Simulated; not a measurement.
# Ca2Mn2Bi4, r2SCAN with spin-orbit coupling: a self-consistent calculation at fixed positions

Program: an electronic-structure code (development build), plane waves with its own PAW datasets. The cell is strained, with displaced atoms. It was generated, and needn't be a real material.

## Input

Lengths are in Å, energies in eV and positions fractional. Keys for the starting density, mixing and convergence are left out.

```yaml
crystal:
  lattice:
    - [4.497466, -0.009432, 0.00828]
    - [-0.009432, 4.460771, -0.005099]
    - [0.020388, -0.012554, 11.141302]
  atoms:
    - { symbol: Ca, position: [0.950589, 0.508082, 0.70113] }
    - { symbol: Ca, position: [0.523409, 0.007799, 0.246762] }
    - { symbol: Mn, position: [0.984541, 0.98092, 0.007289], spin: 4.5, spin_axis: [0.00183, -0.00113, 1.0] }
    - { symbol: Mn, position: [0.475646, 0.506345, 0.027664], spin: -4.5, spin_axis: [0.00183, -0.00113, 1.0] }
    - { symbol: Bi, position: [0.033248, 0.983391, 0.490657] }
    - { symbol: Bi, position: [0.447328, 0.461347, 0.512539] }
    - { symbol: Bi, position: [0.998816, 0.524076, 0.169766] }
    - { symbol: Bi, position: [0.452348, 0.95917, 0.850461] }
kpoints:
  mp_grid: { grid: [4, 4, 2], shift: [0.0, 0.5, 0.0] }
magnetization:
  noncollinear: true
  spin_orbit: true
scf:
  occupations: { method: cold, width: 0.1036 }
hamiltonian:
  pseudopotentials: { kind: paw_fr }
  xc: r2scan
basis:
  ecutwfc: 500
```

## Result

- Free energy: -60960.4223 eV per cell, -7620.0528 eV per atom (its zero depends on the PAW datasets)
- Energy extrapolated to zero smearing: -60960.4252 eV per cell
- Valence electrons: 110
- k-points at the start of the run: 32
- Spin: spinor wavefunctions
- Total spin moment of the cell: about (0.0, 0.0, 0.0) μB

Electrons near each atom are the smooth valence density's integral over a sphere (radii in Å: Ca 1.40, Mn 1.40, Bi 1.40). The spheres may overlap, only waves up to 11 Å⁻¹ are summed, and the values aren't ionic charges. The spin moments are the program's own, under a smooth weight round each atom that overlaps its neighbours', so an atom can show some of a neighbour's spin and they needn't add up to the total.

| Atom | Electrons | Spin moment (x, y, z), μB |
|---|---|---|
| Ca 1 | 8.41 | 0.00, 0.00, 0.00 |
| Ca 2 | 8.39 | 0.00, 0.00, 0.00 |
| Mn 3 | 13.99 | 0.01, 0.00, 3.89 |
| Mn 4 | 14.02 | -0.01, 0.00, -3.86 |
| Bi 5 | 13.01 | 0.00, 0.00, -0.01 |
| Bi 6 | 13.05 | 0.00, 0.00, 0.01 |
| Bi 7 | 13.16 | 0.00, 0.00, -0.01 |
| Bi 8 | 13.04 | 0.00, 0.00, 0.00 |

Long-wave Fourier components of the smooth valence density, as its integral over the cell times exp(-iG·r), in electrons:

| h k l | d, Å | Re | Im |
|---|---|---|---|
| 0 0 1 | 11.141 | 13.0 | -4.29 |
| 0 0 2 | 5.571 | 25.0 | -9.83 |
| 1 0 0 | 4.497 | 0.65 | -6.45 |
| 0 1 0 | 4.461 | -0.08 | 4.98 |
| 1 0 1 | 4.176 | -1.66 | -1.66 |
| 1 0 -1 | 4.165 | -4.62 | 6.63 |
| 0 1 -1 | 4.144 | 4.14 | 1.67 |
| 0 1 1 | 4.138 | 2.05 | 9.53 |
| 0 0 3 | 3.714 | -11.4 | -0.51 |
| 1 0 2 | 3.506 | 3.19 | -21.4 |
| 1 0 -2 | 3.493 | -2.95 | 7.17 |
| 0 1 -2 | 3.486 | 2.87 | -25.7 |
| 0 1 2 | 3.478 | 0.77 | 24.0 |
| 1 -1 0 | 3.174 | 9.66 | -3.25 |

This state isn't known to be the ground state.
